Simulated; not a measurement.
# Cr3AlB3, PBE: a self-consistent calculation at fixed positions

Program: an electronic-structure code (development build), plane waves with its own PAW datasets. The cell is a crystal's, with a point defect. It was generated, and needn't be a real material.

## Input

Lengths are in Å, energies in eV and positions fractional. Keys for the starting density, mixing and convergence are left out.

```yaml
crystal:
  lattice:
    - [2.960682, -0.100337, -0.024275]
    - [-0.269699, 8.041331, -0.142074]
    - [-0.024112, -0.052502, 2.834561]
  atoms:
    - { symbol: Cr, position: [0.006332, 0.333588, 0.04797] }
    - { symbol: Cr, position: [0.931, 0.6691, 0.985864] }
    - { symbol: Al, position: [0.508081, 0.514964, 0.523072] }
    - { symbol: B, position: [0.503791, 0.209074, 0.558887] }
    - { symbol: B, position: [0.556665, 0.791106, 0.405351] }
    - { symbol: B, position: [0.976895, 0.887839, 0.475975] }
    - { symbol: Cr, position: [0.513279, 0.020283, 0.993749] }
kpoints:
  mp_grid: { grid: [6, 3, 6], shift: [0.0, 0.0, 0.5] }
magnetization:
  spin_polarized: false
scf:
  occupations: { method: fermi_dirac }
  lower_state_search: "off"
hamiltonian:
  pseudopotentials: { kind: paw }
  xc: pbe
basis:
  ecutwfc: 420
```

## Result

- Free energy: -11136.6639 eV per cell, -1590.9520 eV per atom (its zero depends on the PAW datasets)
- Energy extrapolated to zero smearing: -11136.5639 eV per cell
- Valence electrons: 54
- k-points at the start of the run: 54
- Spin: not polarised

Electrons near each atom are the smooth valence density's integral over a sphere (radii in Å: Cr 1.40, Al 1.40, B 1.15). The spheres may overlap, only waves up to 11 Å⁻¹ are summed, and the values aren't ionic charges.

| Atom | Electrons |
|---|---|
| Cr 1 | 13.83 |
| Cr 2 | 14.37 |
| Al 3 | 3.23 |
| B 4 | 2.96 |
| B 5 | 3.65 |
| B 6 | 3.45 |
| Cr 7 | 13.86 |

Long-wave Fourier components of the smooth valence density, as its integral over the cell times exp(-iG·r), in electrons:

| h k l | d, Å | Re | Im |
|---|---|---|---|
| 0 1 0 | 8.023 | 1.04 | 0.40 |
| 0 2 0 | 4.012 | -2.50 | -0.96 |
| 1 0 0 | 2.955 | 6.74 | 5.22 |
| 1 -1 0 | 2.836 | -12.5 | -2.04 |
| 0 0 1 | 2.833 | 22.7 | -1.94 |
| 1 1 0 | 2.714 | -20.2 | 0.58 |
| 0 1 -1 | 2.703 | 0.67 | -2.37 |
| 0 3 0 | 2.675 | 22.8 | -2.63 |
| 0 1 1 | 2.641 | -2.56 | -0.34 |
| 1 -2 0 | 2.460 | -17.0 | -5.15 |
| 0 2 -1 | 2.356 | -2.40 | -4.23 |
| 1 2 0 | 2.306 | -10.4 | 2.23 |
| 0 2 1 | 2.275 | 3.91 | -1.61 |
| 1 0 -1 | 2.064 | 6.33 | 4.50 |

This state isn't known to be the ground state.
